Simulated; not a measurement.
# Ni5Yb, PBE +U: a self-consistent calculation at fixed positions

Program: an electronic-structure code (development build), plane waves with its own PAW datasets. The cell is a known structure type with other elements put in, at an estimated volume. It was generated, and needn't be a real material.

## Input

Lengths are in Å, energies in eV and positions fractional. Keys for the starting density, mixing and convergence are left out.

```yaml
crystal:
  lattice:
    - [2.39096525, 4.14127034, 0.0]
    - [-2.39096525, 4.14127034, 0.0]
    - [0.0, 0.0, 3.83866184]
  atoms:
    - { symbol: Ni, position: [0.5, 0.5, 0.5], spin: 2.0 }
    - { symbol: Ni, position: [0.5, 0.0, 0.5], spin: -2.0 }
    - { symbol: Ni, position: [0.0, 0.5, 0.5], spin: 2.0 }
    - { symbol: Ni, position: [0.3333, 0.3334, 0.0], spin: -2.0 }
    - { symbol: Ni, position: [0.6666, 0.6667, 0.0], spin: 2.0 }
    - { symbol: Yb, position: [0.0, 0.0, 0.0], spin: -1.0 }
kpoints:
  mp_grid: { grid: [4, 4, 5], shift: [0.0, 0.0, 0.5] }
magnetization:
  spin_polarized: true
scf:
  occupations: { method: fermi_dirac }
hamiltonian:
  pseudopotentials: { kind: paw }
  xc: pbe
  hubbard:
    projectors: all-electron-ortho-atomic
    sites:
      - { species: Ni, l: d, u_eff: 4.93 }
      - { species: Yb, l: f, u_eff: 3.4 }
basis:
  ecutwfc: 420
```

## Result

- Free energy: -42983.1202 eV per cell, -7163.8534 eV per atom (its zero depends on the PAW datasets)
- Energy extrapolated to zero smearing: -42983.0727 eV per cell
- Valence electrons: 114
- k-points at the start of the run: 42 (the crystal's symmetry wasn't imposed)
- Spin: collinear
- Total spin moment of the cell: about 3.1 μB

Electrons near each atom are the smooth valence density's integral over a sphere (radii in Å: Ni 1.38, Yb 1.40). The spheres may overlap, only waves up to 11 Å⁻¹ are summed, and the values aren't ionic charges. The spin moments are the program's own, from other spheres that don't overlap.

| Atom | Electrons | Spin moment, μB |
|---|---|---|
| Ni 1 | 17.95 | 0.79 |
| Ni 2 | 18.04 | 0.38 |
| Ni 3 | 17.90 | 0.90 |
| Ni 4 | 18.06 | 0.21 |
| Ni 5 | 17.94 | 0.80 |
| Yb 6 | 22.24 | 0.23 |

Long-wave Fourier components of the smooth valence density, as its integral over the cell times exp(-iG·r), in electrons:

| h k l | d, Å | Re | Im |
|---|---|---|---|
| 0 1 0 | 4.141 | -11.5 | -0.06 |
| 1 0 0 | 4.141 | -11.7 | -0.07 |
| 1 1 0 | 4.141 | -11.7 | 0.07 |
| 0 0 1 | 3.839 | 3.70 | 0.00 |
| 0 1 1 | 2.815 | 15.7 | -0.06 |
| 0 1 -1 | 2.815 | 15.7 | -0.07 |
| 1 0 1 | 2.815 | 15.9 | -0.08 |
| 1 0 -1 | 2.815 | 15.9 | -0.05 |
| 1 1 1 | 2.815 | 15.8 | 0.09 |
| 1 1 -1 | 2.815 | 15.8 | 0.08 |
| 1 -1 0 | 2.391 | 26.0 | 0.02 |
| 1 2 0 | 2.391 | 25.9 | -0.02 |
| 2 1 0 | 2.391 | 26.0 | 0.01 |
| 0 2 0 | 2.071 | 33.9 | 0.05 |

This state isn't known to be the ground state.
